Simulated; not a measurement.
# Br6Cr2Cs2Cl, revPBE: a self-consistent calculation at fixed positions

Program: an electronic-structure code (development build), plane waves with its own PAW datasets. The cell is a crystal's, with a point defect. It was generated, and needn't be a real material.

## Input

Lengths are in Å, energies in eV and positions fractional. Keys for the starting density, mixing and convergence are left out.

```yaml
crystal:
  lattice:
    - [3.828947, 6.747149, -0.0409]
    - [-4.022646, 6.858981, 0.032396]
    - [-0.062845, -0.00421, 6.55948]
  atoms:
    - { symbol: Br, position: [0.176663, 0.665386, 0.285743] }
    - { symbol: Br, position: [0.319062, 0.853834, 0.760379] }
    - { symbol: Br, position: [0.150342, 0.16994, 0.289645] }
    - { symbol: Br, position: [0.830104, 0.328221, 0.781106] }
    - { symbol: Br, position: [0.674158, 0.146608, 0.263635] }
    - { symbol: Br, position: [0.854893, 0.838078, 0.787307] }
    - { symbol: Cr, position: [0.013403, 0.011599, 0.001663] }
    - { symbol: Cr, position: [0.989652, 0.013105, 0.479294] }
    - { symbol: Cs, position: [0.315079, 0.337949, 0.75316] }
    - { symbol: Cs, position: [0.657103, 0.684755, 0.258911] }
    - { symbol: Cl, position: [0.590355, 0.623455, 0.706728] }
kpoints:
  mp_grid: { grid: [3, 3, 3], shift: [0.0, 0.0, 0.0] }
magnetization:
  spin_polarized: false
scf:
  occupations: { method: gaussian, width: 0.0239 }
  lower_state_search: "off"
hamiltonian:
  pseudopotentials: { kind: paw }
  xc: revpbe
basis:
  ecutwfc: 420
```

## Result

- Free energy: -35927.7265 eV per cell, -3266.1570 eV per atom (its zero depends on the PAW datasets)
- Energy extrapolated to zero smearing: -35927.7193 eV per cell
- Valence electrons: 95
- k-points at the start of the run: 14
- Spin: not polarised

Electrons near each atom are the smooth valence density's integral over a sphere (radii in Å: Br 1.40, Cr 1.40, Cs 1.40, Cl 1.28). The spheres may overlap, only waves up to 11 Å⁻¹ are summed, and the values aren't ionic charges.

| Atom | Electrons |
|---|---|
| Br 1 | 6.06 |
| Br 2 | 6.47 |
| Br 3 | 6.12 |
| Br 4 | 6.29 |
| Br 5 | 6.10 |
| Br 6 | 6.08 |
| Cr 7 | 12.91 |
| Cr 8 | 12.94 |
| Cs 9 | 6.69 |
| Cs 10 | 6.71 |
| Cl 11 | 6.67 |

Long-wave Fourier components of the smooth valence density, as its integral over the cell times exp(-iG·r), in electrons:

| h k l | d, Å | Re | Im |
|---|---|---|---|
| 0 1 0 | 6.883 | 22.0 | 2.48 |
| 1 1 0 | 6.801 | 26.0 | -7.83 |
| 1 0 0 | 6.715 | 21.1 | 2.14 |
| 0 0 1 | 6.559 | -2.17 | 3.95 |
| 0 1 1 | 4.786 | -0.28 | -5.98 |
| 1 0 -1 | 4.733 | 1.93 | 4.69 |
| 1 1 -1 | 4.725 | -4.06 | 0.07 |
| 1 1 1 | 4.717 | 3.49 | -0.31 |
| 0 1 -1 | 4.711 | 2.88 | 5.06 |
| 1 0 1 | 4.653 | 0.99 | -4.18 |
| 1 2 0 | 3.975 | 24.2 | 0.39 |
| 1 -1 0 | 3.924 | 26.8 | 4.12 |
| 2 1 0 | 3.878 | 23.4 | 3.06 |
| 0 2 0 | 3.442 | 6.66 | -6.83 |

This state isn't known to be the ground state.
